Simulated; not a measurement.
# Y4Tl4, a composed functional: a self-consistent calculation at fixed positions

Program: an electronic-structure code (development build), plane waves with its own PAW datasets. The cell is disordered. It was generated, and needn't be a real material.

## Input

Lengths are in Å, energies in eV and positions fractional. Keys for the starting density, mixing and convergence are left out.

```yaml
crystal:
  lattice:
    - [5.594447, 0.208062, 0.316648]
    - [-0.026893, 6.07072, -0.298506]
    - [-0.648054, -0.837038, 6.364356]
  atoms:
    - { symbol: "Y", position: [0.676082, 0.666927, 0.266352] }
    - { symbol: "Y", position: [0.396706, 0.252982, 0.566167] }
    - { symbol: "Y", position: [0.884548, 0.169075, 0.301435] }
    - { symbol: "Y", position: [0.656167, 0.906975, 0.848094] }
    - { symbol: Tl, position: [0.967952, 0.483567, 0.781492] }
    - { symbol: Tl, position: [0.304772, 0.31227, 0.085387] }
    - { symbol: Tl, position: [0.168502, 0.756947, 0.127807] }
    - { symbol: Tl, position: [0.083373, 0.833128, 0.573624] }
kpoints:
  mp_grid: { grid: [3, 3, 3], shift: [0.0, 0.5, 0.5] }
magnetization:
  spin_polarized: false
scf:
  occupations: { method: fermi_dirac }
  lower_state_search: "off"
hamiltonian:
  pseudopotentials: { kind: paw }
  xc: { exchange: r2scan, correlation: pbesol }
basis:
  ecutwfc: 500
```

## Result

- Free energy: -61356.8546 eV per cell, -7669.6068 eV per atom (its zero depends on the PAW datasets)
- Energy extrapolated to zero smearing: -61356.7587 eV per cell
- Valence electrons: 96
- k-points at the start of the run: 14
- Spin: not polarised

Electrons near each atom are the smooth valence density's integral over a sphere (radii in Å: Y 1.40, Tl 1.40). The spheres may overlap, only waves up to 11 Å⁻¹ are summed, and the values aren't ionic charges.

| Atom | Electrons |
|---|---|
| Y 1 | 8.96 |
| Y 2 | 8.87 |
| Y 3 | 9.00 |
| Y 4 | 8.86 |
| Tl 5 | 11.52 |
| Tl 6 | 11.51 |
| Tl 7 | 11.59 |
| Tl 8 | 11.52 |

Long-wave Fourier components of the smooth valence density, as its integral over the cell times exp(-iG·r), in electrons:

| h k l | d, Å | Re | Im |
|---|---|---|---|
| 0 0 1 | 6.343 | 2.69 | -4.37 |
| 0 1 0 | 5.980 | -1.98 | 5.17 |
| 1 0 0 | 5.599 | 12.3 | -7.28 |
| 0 1 -1 | 4.794 | -5.84 | 2.64 |
| 1 0 -1 | 4.294 | -1.30 | -6.94 |
| 1 1 0 | 4.132 | -7.39 | 12.2 |
| 1 0 1 | 4.107 | -5.55 | 0.04 |
| 1 -1 0 | 4.044 | 2.24 | -6.34 |
| 0 1 1 | 4.012 | -6.12 | 1.28 |
| 1 1 -1 | 3.737 | -4.77 | 16.8 |
| 1 -1 1 | 3.553 | 0.88 | -0.10 |
| 1 -1 -1 | 3.283 | -6.47 | 19.6 |
| 1 1 1 | 3.240 | -13.1 | -12.7 |
| 0 0 2 | 3.171 | -7.09 | -11.4 |

This state isn't known to be the ground state.
